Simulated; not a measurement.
# Cu10Gd2, PBE: a self-consistent calculation at fixed positions

Program: an electronic-structure code (development build), plane waves with its own PAW datasets. The cell matches entry 1524183 of the Crystallography Open Database, at 1.015 times its volume per atom.

## Input

Lengths are in Å, energies in eV and positions fractional. Keys for the starting density, mixing and convergence are left out.

```yaml
crystal:
  lattice:
    - [5.06126158, 0.0, 4.12257645]
    - [-2.53063079, 4.38317715, 0.0]
    - [5.06126158, 0.0, -4.12257645]
  atoms:
    - { symbol: Cu, position: [0.16665, 0.6667, 0.16665], spin: 1.0 }
    - { symbol: Cu, position: [0.66665, 0.6667, 0.66665], spin: -1.0 }
    - { symbol: Cu, position: [0.3333, 0.3333, 0.3333], spin: 1.0 }
    - { symbol: Cu, position: [0.8333, 0.3333, 0.8333], spin: -1.0 }
    - { symbol: Cu, position: [0.0, 0.0, 0.5], spin: 1.0 }
    - { symbol: Cu, position: [0.5, 0.0, 0.0], spin: -1.0 }
    - { symbol: Cu, position: [0.0, 0.5, 0.5], spin: 1.0 }
    - { symbol: Cu, position: [0.5, 0.5, 0.0], spin: -1.0 }
    - { symbol: Cu, position: [0.25, 0.5, 0.75], spin: 1.0 }
    - { symbol: Cu, position: [0.75, 0.5, 0.25], spin: -1.0 }
    - { symbol: Gd, position: [0.0, 0.0, 0.0], spin: 7.0 }
    - { symbol: Gd, position: [0.5, 0.0, 0.5], spin: -7.0 }
kpoints:
  mp_grid: { grid: [3, 4, 3], shift: [0.5, 0.5, 0.5] }
magnetization:
  spin_polarized: true
scf:
  occupations: { method: fermi_dirac, width: 0.0362 }
hamiltonian:
  pseudopotentials: { kind: paw }
  xc: pbe
basis:
  ecutwfc: 420
```

## Result

- Free energy: -84918.5277 eV per cell, -7076.5440 eV per atom (its zero depends on the PAW datasets)
- Energy extrapolated to zero smearing: -84918.5142 eV per cell
- Valence electrons: 226
- k-points at the start of the run: 18
- Spin: collinear

Electrons near each atom are the smooth valence density's integral over a sphere (radii in Å: Cu 1.40, Gd 1.40). The spheres may overlap, only waves up to 11 Å⁻¹ are summed, and the values aren't ionic charges. The spin moments are the program's own, from other spheres that don't overlap.

| Atom | Electrons | Spin moment, μB |
|---|---|---|
| Cu 1 | 18.75 | 0.00 |
| Cu 2 | 18.75 | 0.00 |
| Cu 3 | 18.75 | 0.00 |
| Cu 4 | 18.75 | 0.00 |
| Cu 5 | 18.77 | 0.00 |
| Cu 6 | 18.77 | 0.00 |
| Cu 7 | 18.77 | 0.00 |
| Cu 8 | 18.77 | 0.00 |
| Cu 9 | 18.77 | 0.00 |
| Cu 10 | 18.77 | 0.00 |
| Gd 11 | 15.77 | 6.96 |
| Gd 12 | 15.77 | -6.96 |

Long-wave Fourier components of the smooth valence density, as its integral over the cell times exp(-iG·r), in electrons:

| h k l | d, Å | Re | Im |
|---|---|---|---|
| 1 0 1 | 4.383 | -39.7 | -0.01 |
| 1 -1 1 | 4.383 | -39.7 | -0.01 |
| 0 1 0 | 4.383 | -39.7 | 0.00 |
| 1 0 -1 | 4.123 | -6.64 | 0.00 |
| 0 0 2 | 3.003 | 20.8 | -0.01 |
| 0 1 -2 | 3.003 | 20.8 | 0.01 |
| 2 0 0 | 3.003 | 20.8 | -0.01 |
| 2 -1 0 | 3.003 | 20.8 | -0.01 |
| 1 1 -1 | 3.003 | 20.8 | 0.00 |
| 1 -1 -1 | 3.003 | 20.8 | 0.00 |
| 2 -1 2 | 2.531 | 44.2 | 0.03 |
| 1 -2 1 | 2.531 | 44.2 | 0.02 |
| 1 1 1 | 2.531 | 44.2 | 0.02 |
| 2 0 2 | 2.192 | 63.4 | -0.02 |

This state isn't known to be the ground state.
